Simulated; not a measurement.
# F6FeNb, PBE: a self-consistent calculation at fixed positions

Program: an electronic-structure code (development build), plane waves with its own PAW datasets. The cell is strained, with displaced atoms. It was generated, and needn't be a real material.

## Input

Lengths are in Å, energies in eV and positions fractional. Keys for the starting density, mixing and convergence are left out.

```yaml
crystal:
  lattice:
    - [2.830458, 4.812034, -0.062255]
    - [-2.604878, 4.681795, -0.036589]
    - [-0.097629, -3.214494, 4.756931]
  atoms:
    - { symbol: F, position: [0.355493, 0.171477, 0.251925] }
    - { symbol: F, position: [0.746922, 0.362836, 0.280445] }
    - { symbol: F, position: [0.175765, 0.72172, 0.269169] }
    - { symbol: F, position: [0.630217, 0.836414, 0.744282] }
    - { symbol: F, position: [0.266645, 0.647937, 0.748861] }
    - { symbol: F, position: [0.825704, 0.246119, 0.733692] }
    - { symbol: Fe, position: [0.993852, 0.993824, 0.996404] }
    - { symbol: Nb, position: [0.505663, 0.49896, 0.49836] }
kpoints:
  mp_grid: { grid: [4, 4, 4], shift: [0.5, 0.0, 0.0] }
magnetization:
  spin_polarized: false
scf:
  occupations: { method: fermi_dirac }
  lower_state_search: "off"
hamiltonian:
  pseudopotentials: { kind: paw }
  xc: pbe
basis:
  ecutwfc: 420
```

## Result

- Free energy: -13884.9564 eV per cell, -1735.6195 eV per atom (its zero depends on the PAW datasets)
- Energy extrapolated to zero smearing: -13884.8462 eV per cell
- Valence electrons: 71
- k-points at the start of the run: 32
- Spin: not polarised

Electrons near each atom are the smooth valence density's integral over a sphere (radii in Å: F 0.96, Fe 1.40, Nb 1.40). The spheres may overlap, only waves up to 11 Å⁻¹ are summed, and the values aren't ionic charges.

| Atom | Electrons |
|---|---|
| F 1 | 6.74 |
| F 2 | 6.73 |
| F 3 | 6.77 |
| F 4 | 6.75 |
| F 5 | 6.70 |
| F 6 | 6.74 |
| Fe 7 | 15.24 |
| Nb 8 | 12.28 |

Long-wave Fourier components of the smooth valence density, as its integral over the cell times exp(-iG·r), in electrons:

| h k l | d, Å | Re | Im |
|---|---|---|---|
| 0 0 1 | 4.723 | 1.28 | 0.38 |
| 1 0 0 | 4.532 | 1.06 | 0.45 |
| 1 1 -1 | 4.525 | 0.78 | 0.29 |
| 0 1 0 | 4.388 | 1.74 | 0.47 |
| 1 0 -1 | 4.015 | 28.9 | -0.44 |
| 1 1 0 | 3.904 | 29.3 | 0.76 |
| 0 1 -1 | 3.874 | 29.7 | -0.91 |
| 1 1 -2 | 2.866 | 10.7 | -1.94 |
| 1 0 1 | 2.828 | 9.95 | -1.19 |
| 0 1 1 | 2.807 | 10.9 | 2.81 |
| 2 1 -1 | 2.790 | 5.33 | 0.91 |
| 1 -1 0 | 2.715 | 3.11 | 1.08 |
| 1 2 -1 | 2.677 | 3.30 | -0.65 |
| 1 0 -2 | 2.462 | 7.06 | 0.65 |

This state isn't known to be the ground state.
